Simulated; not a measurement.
# Tm2OsCu5P5, PBE: a self-consistent calculation at fixed positions

Program: an electronic-structure code (development build), plane waves with its own PAW datasets. The cell is a crystal's, with a point defect. It was generated, and needn't be a real material.

## Input

Lengths are in Å, energies in eV and positions fractional. Keys for the starting density, mixing and convergence are left out.

```yaml
crystal:
  lattice:
    - [-0.043449, 4.059849, -0.012512]
    - [3.958193, -0.043449, -0.000704]
    - [1.959479, 2.045665, -12.121461]
  atoms:
    - { symbol: Tm, position: [0.378642, 0.320662, 0.295893] }
    - { symbol: Tm, position: [0.642509, 0.579312, 0.69469] }
    - { symbol: Os, position: [0.099163, 0.480261, 0.890285] }
    - { symbol: Cu, position: [0.541394, 0.035767, 0.895958] }
    - { symbol: Cu, position: [0.922033, 0.416176, 0.10236] }
    - { symbol: Cu, position: [0.448366, 0.987832, 0.124036] }
    - { symbol: Cu, position: [0.672369, 0.337666, 0.500386] }
    - { symbol: Cu, position: [0.23743, 0.712638, 0.512495] }
    - { symbol: P, position: [0.562476, 0.51169, 0.01031] }
    - { symbol: P, position: [0.080797, 0.105647, 0.790762] }
    - { symbol: P, position: [0.872902, 0.892176, 0.226631] }
    - { symbol: P, position: [0.218888, 0.143623, 0.613465] }
    - { symbol: P, position: [0.770185, 0.814732, 0.390749] }
kpoints:
  mp_grid: { grid: [5, 5, 2], shift: [0.0, 0.0, 0.5] }
magnetization:
  spin_polarized: false
scf:
  occupations: { method: fermi_dirac }
  lower_state_search: "off"
hamiltonian:
  pseudopotentials: { kind: paw }
  xc: pbe
basis:
  ecutwfc: 420
```

## Result

- Free energy: -74114.6678 eV per cell, -5701.1283 eV per atom (its zero depends on the PAW datasets)
- Energy extrapolated to zero smearing: -74114.2992 eV per cell
- Valence electrons: 182
- k-points at the start of the run: 25
- Spin: not polarised

Electrons near each atom are the smooth valence density's integral over a sphere (radii in Å: Tm 1.40, Os 1.40, Cu 1.40, P 1.39). The spheres may overlap, only waves up to 11 Å⁻¹ are summed, and the values aren't ionic charges.

| Atom | Electrons |
|---|---|
| Tm 1 | 21.01 |
| Tm 2 | 20.99 |
| Os 3 | 15.23 |
| Cu 4 | 18.88 |
| Cu 5 | 19.09 |
| Cu 6 | 18.90 |
| Cu 7 | 19.06 |
| Cu 8 | 18.86 |
| P 9 | 5.26 |
| P 10 | 5.49 |
| P 11 | 5.14 |
| P 12 | 5.04 |
| P 13 | 5.19 |

Long-wave Fourier components of the smooth valence density, as its integral over the cell times exp(-iG·r), in electrons:

| h k l | d, Å | Re | Im |
|---|---|---|---|
| 0 0 1 | 12.115 | 3.09 | -2.34 |
| 0 0 2 | 6.057 | 12.5 | -8.54 |
| 0 0 3 | 4.038 | -28.6 | 4.75 |
| 1 0 1 | 4.007 | -7.50 | 3.47 |
| 1 0 0 | 3.999 | -35.5 | 1.47 |
| 0 1 1 | 3.906 | 0.38 | -17.9 |
| 0 1 0 | 3.905 | -24.8 | -17.0 |
| 1 0 2 | 3.636 | 22.2 | -3.47 |
| 1 0 -1 | 3.618 | 21.0 | 0.99 |
| 0 1 2 | 3.554 | 10.6 | 13.4 |
| 0 1 -1 | 3.553 | 38.9 | -2.32 |
| 1 0 3 | 3.121 | 14.9 | -3.99 |
| 1 0 -2 | 3.102 | -4.13 | 4.61 |
| 0 1 3 | 3.066 | -6.62 | 7.56 |

This state isn't known to be the ground state.
